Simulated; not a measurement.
# Mn4Tl4Sb4, r2SCAN: a self-consistent calculation at fixed positions

Program: an electronic-structure code (development build), plane waves with its own PAW datasets. The cell is a known structure type with other elements put in, then strained and with its atoms displaced. It was generated, and needn't be a real material.

## Input

Lengths are in Å, energies in eV and positions fractional. Keys for the starting density, mixing and convergence are left out.

```yaml
crystal:
  lattice:
    - [7.785201, -0.020571, 0.004456]
    - [-0.01229, 4.717832, 0.005313]
    - [0.00464, 0.009261, 8.157982]
  atoms:
    - { symbol: Mn, position: [0.858975, 0.716353, 0.420507] }
    - { symbol: Mn, position: [0.665122, 0.230487, 0.909502] }
    - { symbol: Mn, position: [0.341535, 0.790155, 0.082986] }
    - { symbol: Mn, position: [0.144038, 0.218165, 0.591134] }
    - { symbol: Tl, position: [0.470017, 0.775013, 0.688928] }
    - { symbol: Tl, position: [0.015974, 0.244668, 0.172647] }
    - { symbol: Tl, position: [0.01089, 0.73971, 0.834595] }
    - { symbol: Tl, position: [0.497988, 0.204415, 0.3257] }
    - { symbol: Sb, position: [0.692074, 0.74643, 0.10381] }
    - { symbol: Sb, position: [0.807586, 0.248455, 0.598592] }
    - { symbol: Sb, position: [0.206936, 0.766971, 0.392847] }
    - { symbol: Sb, position: [0.27889, 0.234733, 0.905011] }
kpoints:
  mp_grid: { grid: [3, 4, 3], shift: [0.0, 0.0, 0.0] }
magnetization:
  spin_polarized: false
scf:
  occupations: { method: cold, width: 0.105 }
  lower_state_search: "off"
hamiltonian:
  pseudopotentials: { kind: paw }
  xc: r2scan
basis:
  ecutwfc: 500
```

## Result

- Free energy: -87435.2672 eV per cell, -7286.2723 eV per atom (its zero depends on the PAW datasets)
- Energy extrapolated to zero smearing: -87435.2694 eV per cell
- Valence electrons: 172
- k-points at the start of the run: 19
- Spin: not polarised

Electrons near each atom are the smooth valence density's integral over a sphere (radii in Å: Mn 1.40, Tl 1.40, Sb 1.40). The spheres may overlap, only waves up to 11 Å⁻¹ are summed, and the values aren't ionic charges.

| Atom | Electrons |
|---|---|
| Mn 1 | 14.11 |
| Mn 2 | 14.05 |
| Mn 3 | 14.23 |
| Mn 4 | 14.18 |
| Tl 5 | 11.23 |
| Tl 6 | 11.25 |
| Tl 7 | 11.25 |
| Tl 8 | 11.25 |
| Sb 9 | 13.09 |
| Sb 10 | 13.14 |
| Sb 11 | 13.14 |
| Sb 12 | 13.15 |

Long-wave Fourier components of the smooth valence density, as its integral over the cell times exp(-iG·r), in electrons:

| h k l | d, Å | Re | Im |
|---|---|---|---|
| 0 0 1 | 8.158 | 1.89 | 0.44 |
| 1 0 0 | 7.785 | 4.08 | -5.18 |
| 1 0 1 | 5.635 | -19.0 | 0.55 |
| 1 0 -1 | 5.629 | -19.0 | -3.24 |
| 0 1 0 | 4.718 | 10.9 | -0.07 |
| 0 1 1 | 4.088 | 20.8 | 0.92 |
| 0 1 -1 | 4.080 | -16.9 | 0.53 |
| 0 0 2 | 4.079 | 14.5 | 1.06 |
| 1 -1 0 | 4.044 | -9.17 | -4.63 |
| 1 1 0 | 4.025 | -3.68 | -10.8 |
| 2 0 0 | 3.893 | -16.9 | -0.67 |
| 1 -1 -1 | 3.625 | 3.31 | 4.09 |
| 1 -1 1 | 3.621 | -4.04 | 3.11 |
| 1 0 2 | 3.615 | 6.29 | 2.15 |

This state isn't known to be the ground state.
